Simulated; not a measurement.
# Sr2F2Ni2Te2, r2SCAN +U with spin-orbit coupling: a self-consistent calculation at fixed positions

Program: an electronic-structure code (development build), plane waves with its own PAW datasets. The cell is a known structure type with other elements put in, at an estimated volume. It was generated, and needn't be a real material.

## Input

Lengths are in Å, energies in eV and positions fractional. Keys for the starting density, mixing and convergence are left out.

```yaml
crystal:
  lattice:
    - [4.244679, 0.0, 0.0]
    - [0.0, 4.244679, 0.0]
    - [0.0, 0.0, 9.487795]
  atoms:
    - { symbol: Sr, position: [0.25, 0.25, 0.3424] }
    - { symbol: Sr, position: [0.75, 0.75, 0.6576] }
    - { symbol: F, position: [0.25, 0.75, 0.5] }
    - { symbol: F, position: [0.75, 0.25, 0.5] }
    - { symbol: Ni, position: [0.25, 0.75, 0.0], spin: 2, spin_axis: [0.0, 0.0, 1.0] }
    - { symbol: Ni, position: [0.75, 0.25, 0.0], spin: 2, spin_axis: [0.0, 0.0, 1.0] }
    - { symbol: Te, position: [0.75, 0.75, 0.1642] }
    - { symbol: Te, position: [0.25, 0.25, 0.8358] }
kpoints:
  mp_grid: { grid: [4, 4, 2], shift: [0.5, 0.5, 0.5] }
magnetization:
  noncollinear: true
  spin_orbit: true
scf:
  occupations: { method: fermi_dirac, width: 0.0593 }
hamiltonian:
  pseudopotentials: { kind: paw_fr }
  xc: r2scan
  hubbard:
    projectors: all-electron-ortho-atomic
    sites: [{ species: Ni, l: d, u_eff: 5.53 }]
basis:
  ecutwfc: 500
```

## Result

- Free energy: -34383.4683 eV per cell, -4297.9335 eV per atom (its zero depends on the PAW datasets)
- Energy extrapolated to zero smearing: -34383.4683 eV per cell
- Valence electrons: 102
- k-points at the start of the run: 32 (the crystal's symmetry wasn't imposed)
- Spin: spinor wavefunctions
- Total spin moment of the cell: about (0.0, 0.0, 2.0) μB

Electrons near each atom are the smooth valence density's integral over a sphere (radii in Å: Sr 1.40, F 0.96, Ni 1.38, Te 1.40). The spheres may overlap, only waves up to 11 Å⁻¹ are summed, and the values aren't ionic charges. The spin moments are the program's own, under a smooth weight round each atom that overlaps its neighbours', so an atom can show some of a neighbour's spin and they needn't add up to the total.

| Atom | Electrons | Spin moment (x, y, z), μB |
|---|---|---|
| Sr 1 | 7.97 | 0.00, 0.00, 0.00 |
| Sr 2 | 7.97 | 0.00, 0.00, 0.00 |
| F 3 | 6.72 | 0.00, 0.00, 0.00 |
| F 4 | 6.72 | 0.00, 0.00, 0.00 |
| Ni 5 | 17.46 | 0.00, 0.00, 0.93 |
| Ni 6 | 17.46 | 0.00, 0.00, 0.93 |
| Te 7 | 14.36 | 0.00, 0.00, 0.01 |
| Te 8 | 14.36 | 0.00, 0.00, 0.01 |

Eigenvalues of the Hubbard occupation matrices (spin and orbital together):

- Ni 5 3d: 0.04 0.97 0.97 0.98 0.98 0.98 0.98 0.98 0.99 0.99
- Ni 6 3d: 0.04 0.97 0.97 0.98 0.98 0.98 0.98 0.98 0.99 0.99

Long-wave Fourier components of the smooth valence density, as its integral over the cell times exp(-iG·r), in electrons:

| h k l | d, Å | Re | Im |
|---|---|---|---|
| 0 0 1 | 9.488 | 26.7 | 0.00 |
| 0 0 2 | 4.744 | 27.2 | 0.00 |
| 0 1 1 | 3.875 | 9.73 | -0.03 |
| 0 1 -1 | 3.875 | -9.73 | 0.03 |
| 1 0 1 | 3.875 | 9.73 | -0.03 |
| 1 0 -1 | 3.875 | -9.73 | 0.03 |
| 0 1 2 | 3.163 | 26.3 | -0.07 |
| 0 1 -2 | 3.163 | -26.3 | 0.07 |
| 1 0 2 | 3.163 | 26.3 | -0.07 |
| 1 0 -2 | 3.163 | -26.3 | 0.07 |
| 0 0 3 | 3.163 | 6.50 | 0.00 |
| 1 1 0 | 3.001 | 10.2 | 0.00 |
| 1 -1 0 | 3.001 | -10.4 | 0.00 |
| 1 1 1 | 2.862 | 11.3 | -0.01 |

This state isn't known to be the ground state.
